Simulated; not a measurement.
# O6Cs4C2, r2SCAN: a self-consistent calculation at fixed positions

Program: an electronic-structure code (development build), plane waves with its own PAW datasets. The cell is a known structure type with other elements put in, at an estimated volume, with no exact symmetry. It was generated, and needn't be a real material.

## Input

Lengths are in Å, energies in eV and positions fractional. Keys for the starting density, mixing and convergence are left out.

```yaml
crystal:
  lattice:
    - [6.04080676, -0.0012589, -0.03958258]
    - [3.0215038, -5.31428227, 0.02301283]
    - [0.93312785, 0.0599528, -7.5373101]
  atoms:
    - { symbol: O, position: [0.21357, 0.601772, 0.23039] }
    - { symbol: O, position: [0.800338, 0.424763, 0.742151] }
    - { symbol: Cs, position: [0.331818, 0.335549, 0.754389] }
    - { symbol: Cs, position: [0.663645, 0.684187, 0.23603] }
    - { symbol: O, position: [0.574346, 0.220443, 0.281064] }
    - { symbol: O, position: [0.212141, 0.21226, 0.206873] }
    - { symbol: O, position: [0.413778, 0.791333, 0.709301] }
    - { symbol: O, position: [0.780354, 0.785444, 0.798458] }
    - { symbol: Cs, position: [0.009624, 0.977128, 0.522359] }
    - { symbol: Cs, position: [0.977252, 0.024694, 0.012538] }
    - { symbol: C, position: [0.359604, 0.311872, 0.245179] }
    - { symbol: C, position: [0.662451, 0.668203, 0.75532] }
kpoints:
  mp_grid: { grid: [4, 4, 3], shift: [0.0, 0.5, 0.5] }
magnetization:
  spin_polarized: false
scf:
  occupations: { method: fermi_dirac }
  lower_state_search: "off"
hamiltonian:
  pseudopotentials: { kind: paw }
  xc: r2scan
basis:
  ecutwfc: 500
```

## Result

- Free energy: -26663.5383 eV per cell, -2221.9615 eV per atom (its zero depends on the PAW datasets)
- Energy extrapolated to zero smearing: -26663.5383 eV per cell
- Valence electrons: 80
- k-points at the start of the run: 24
- Spin: not polarised

Electrons near each atom are the smooth valence density's integral over a sphere (radii in Å: O 0.95, Cs 1.40, C 1.06). The spheres may overlap, only waves up to 11 Å⁻¹ are summed, and the values aren't ionic charges.

| Atom | Electrons |
|---|---|
| O 1 | 5.68 |
| O 2 | 5.95 |
| Cs 3 | 6.70 |
| Cs 4 | 6.71 |
| O 5 | 6.09 |
| O 6 | 5.83 |
| O 7 | 5.82 |
| O 8 | 5.93 |
| Cs 9 | 6.73 |
| Cs 10 | 6.74 |
| C 11 | 5.39 |
| C 12 | 5.46 |

Long-wave Fourier components of the smooth valence density, as its integral over the cell times exp(-iG·r), in electrons:

| h k l | d, Å | Re | Im |
|---|---|---|---|
| 0 0 1 | 7.530 | 2.29 | 0.37 |
| 0 1 0 | 5.313 | -0.66 | 0.97 |
| 1 1 0 | 5.224 | -1.16 | 0.04 |
| 1 0 0 | 5.213 | -1.90 | 0.10 |
| 1 0 1 | 4.550 | -8.31 | 2.03 |
| 1 1 1 | 4.520 | 8.19 | -0.25 |
| 0 1 -1 | 4.375 | 9.96 | -0.13 |
| 0 1 1 | 4.309 | -10.9 | -1.51 |
| 1 1 -1 | 4.096 | -15.5 | 1.20 |
| 1 0 -1 | 4.063 | 13.4 | -0.34 |
| 0 0 2 | 3.765 | -33.1 | -4.43 |
| 1 0 2 | 3.243 | 8.65 | -0.80 |
| 1 1 2 | 3.219 | 8.67 | -1.73 |
| 0 1 -2 | 3.095 | 15.0 | -0.10 |

This state isn't known to be the ground state.
